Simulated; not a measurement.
# Lu, r2SCAN: a self-consistent calculation at fixed positions

Program: an electronic-structure code (development build), plane waves with its own PAW datasets. The system is an isolated atom, molecule or cluster in a periodic box.

## Input

Lengths are in Å, energies in eV and positions fractional. Keys for the starting density, mixing and convergence are left out.

```yaml
crystal:
  lattice:
    - [10.724905, 0.0, 0.0]
    - [0.0, 11.034899, 0.0]
    - [0.0, 0.0, 10.791485]
  atoms:
    - { symbol: Lu, position: [0.5, 0.5, 0.5], spin: 1.0 }
kpoints:
  mp_grid: { grid: [1, 1, 1], shift: [0.0, 0.0, 0.0] }
magnetization:
  spin_polarized: true
scf:
  occupations: { method: gaussian, width: 0.0363 }
hamiltonian:
  pseudopotentials: { kind: paw }
  xc: r2scan
basis:
  ecutwfc: 500
```

## Result

- Free energy: -14739.4011 eV per cell, -14739.4011 eV per atom (its zero depends on the PAW datasets)
- Energy extrapolated to zero smearing: -14739.4011 eV per cell
- Valence electrons: 25
- k-points at the start of the run: 1
- Spin: collinear
- Total spin moment of the cell: about 1.0 μB

Electrons near each atom are the smooth valence density's integral over a sphere (radii in Å: Lu 1.40). The spheres may overlap, only waves up to 11 Å⁻¹ are summed, and the values aren't ionic charges. The spin moments are the program's own, from other spheres that don't overlap.

| Atom | Electrons | Spin moment, μB |
|---|---|---|
| Lu 1 | 22.73 | 1.00 |

Long-wave Fourier components of the smooth valence density, as its integral over the cell times exp(-iG·r), in electrons:

| h k l | d, Å | Re | Im |
|---|---|---|---|
| 0 1 0 | 11.035 | -24.1 | 0.00 |
| 0 0 1 | 10.791 | -24.0 | 0.00 |
| 1 0 0 | 10.725 | -23.9 | 0.00 |
| 0 1 1 | 7.715 | 23.1 | 0.00 |
| 0 1 -1 | 7.715 | 23.1 | 0.00 |
| 1 1 0 | 7.691 | 23.1 | 0.00 |
| 1 -1 0 | 7.691 | 23.1 | 0.00 |
| 1 0 1 | 7.607 | 23.0 | 0.00 |
| 1 0 -1 | 7.607 | 23.0 | 0.00 |
| 1 1 1 | 6.263 | -22.3 | 0.00 |
| 1 1 -1 | 6.263 | -22.3 | 0.00 |
| 1 -1 1 | 6.263 | -22.3 | 0.00 |
| 1 -1 -1 | 6.263 | -22.3 | 0.00 |
| 0 2 0 | 5.517 | 21.8 | 0.00 |

This state isn't known to be the ground state.
